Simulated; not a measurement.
# TeO2Na2, revPBE: a self-consistent calculation at fixed positions

Program: an electronic-structure code (development build), plane waves with its own PAW datasets. The cell is a known structure type with other elements put in, at an estimated volume. It was generated, and needn't be a real material.

## Input

Lengths are in Å, energies in eV and positions fractional. Keys for the starting density, mixing and convergence are left out.

```yaml
crystal:
  lattice:
    - [0.0, 3.723828, 0.0]
    - [3.723828, 0.0, 0.0]
    - [1.861914, 1.861914, -5.89119]
  atoms:
    - { symbol: Te, position: [0.0, 0.0, 0.0] }
    - { symbol: O, position: [0.25, 0.75, 0.5] }
    - { symbol: O, position: [0.75, 0.25, 0.5] }
    - { symbol: Na, position: [0.33969, 0.33969, 0.32062] }
    - { symbol: Na, position: [0.66031, 0.66031, 0.67938] }
kpoints:
  mp_grid: { grid: [5, 5, 3], shift: [0.0, 0.0, 0.5] }
magnetization:
  spin_polarized: false
scf:
  occupations: { method: fermi_dirac }
  lower_state_search: "off"
hamiltonian:
  pseudopotentials: { kind: paw }
  xc: revpbe
basis:
  ecutwfc: 420
```

## Result

- Free energy: -11095.5449 eV per cell, -2219.1090 eV per atom (its zero depends on the PAW datasets)
- Energy extrapolated to zero smearing: -11095.4391 eV per cell
- Valence electrons: 46
- k-points at the start of the run: 24
- Spin: not polarised

Electrons near each atom are the smooth valence density's integral over a sphere (radii in Å: Te 1.40, O 0.95, Na 1.40). The spheres may overlap, only waves up to 11 Å⁻¹ are summed, and the values aren't ionic charges.

| Atom | Electrons |
|---|---|
| Te 1 | 13.87 |
| O 2 | 5.39 |
| O 3 | 5.39 |
| Na 4 | 8.77 |
| Na 5 | 8.77 |

Long-wave Fourier components of the smooth valence density, as its integral over the cell times exp(-iG·r), in electrons:

| h k l | d, Å | Re | Im |
|---|---|---|---|
| 0 0 1 | 5.891 | -4.73 | 0.00 |
| 0 1 0 | 3.551 | 3.02 | 0.00 |
| 0 1 1 | 3.551 | 3.02 | 0.00 |
| 1 0 0 | 3.551 | 3.02 | 0.00 |
| 1 0 1 | 3.551 | 3.02 | 0.00 |
| 0 0 2 | 2.946 | 9.63 | 0.00 |
| 0 1 2 | 2.702 | 21.2 | 0.00 |
| 0 1 -1 | 2.702 | 21.2 | 0.00 |
| 1 0 2 | 2.702 | 21.2 | 0.00 |
| 1 0 -1 | 2.702 | 21.2 | 0.00 |
| 1 1 1 | 2.633 | 12.7 | 0.00 |
| 1 -1 0 | 2.633 | 12.7 | 0.00 |
| 1 1 0 | 2.404 | 9.63 | 0.00 |
| 1 1 2 | 2.404 | 9.63 | 0.00 |

This state isn't known to be the ground state.
